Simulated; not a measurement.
# Zn2SiEu2, PBE: a self-consistent calculation at fixed positions

Program: an electronic-structure code (development build), plane waves with its own PAW datasets. The cell is a crystal's, with a point defect. It was generated, and needn't be a real material.

## Input

Lengths are in Å, energies in eV and positions fractional. Keys for the starting density, mixing and convergence are left out.

```yaml
crystal:
  lattice:
    - [2.148977, 3.680377, 0.013796]
    - [-2.06591, 3.632418, -0.013799]
    - [0.055267, -4.0e-06, 8.479627]
  atoms:
    - { symbol: Zn, position: [0.394754, 0.270251, 0.24226] }
    - { symbol: Zn, position: [0.701552, 0.642639, 0.755398] }
    - { symbol: Si, position: [0.712507, 0.654143, 0.234829] }
    - { symbol: Eu, position: [0.979792, 0.003687, 0.009904] }
    - { symbol: Eu, position: [0.051765, 0.946191, 0.514196] }
kpoints:
  mp_grid: { grid: [5, 5, 2], shift: [0.5, 0.5, 0.0] }
magnetization:
  spin_polarized: false
scf:
  occupations: { method: fermi_dirac }
  lower_state_search: "off"
hamiltonian:
  pseudopotentials: { kind: paw }
  xc: pbe
basis:
  ecutwfc: 420
```

## Result

- Free energy: -24794.7282 eV per cell, -4958.9456 eV per atom (its zero depends on the PAW datasets)
- Energy extrapolated to zero smearing: -24793.8222 eV per cell
- Valence electrons: 62
- k-points at the start of the run: 26
- Spin: not polarised

Electrons near each atom are the smooth valence density's integral over a sphere (radii in Å: Zn 1.40, Si 1.40, Eu 1.40). The spheres may overlap, only waves up to 11 Å⁻¹ are summed, and the values aren't ionic charges.

| Atom | Electrons |
|---|---|
| Zn 1 | 11.56 |
| Zn 2 | 11.08 |
| Si 3 | 3.42 |
| Eu 4 | 14.73 |
| Eu 5 | 14.65 |

Long-wave Fourier components of the smooth valence density, as its integral over the cell times exp(-iG·r), in electrons:

| h k l | d, Å | Re | Im |
|---|---|---|---|
| 0 0 1 | 8.479 | 1.32 | -3.04 |
| 0 0 2 | 4.239 | 2.50 | -4.47 |
| 1 0 0 | 3.687 | 11.2 | 2.77 |
| 1 1 0 | 3.656 | 11.2 | 0.33 |
| 0 1 0 | 3.615 | 13.6 | 2.86 |
| 1 0 1 | 3.396 | -12.2 | 9.82 |
| 1 0 -1 | 3.368 | 12.2 | -0.04 |
| 1 1 -1 | 3.357 | -14.6 | 0.21 |
| 1 1 1 | 3.357 | 13.5 | 1.77 |
| 0 1 -1 | 3.339 | 15.2 | -0.34 |
| 0 1 1 | 3.312 | -14.6 | -7.24 |
| 0 0 3 | 2.826 | -2.12 | 1.34 |
| 1 0 2 | 2.798 | 25.1 | -7.33 |
| 1 1 -2 | 2.769 | 25.5 | 3.76 |

This state isn't known to be the ground state.
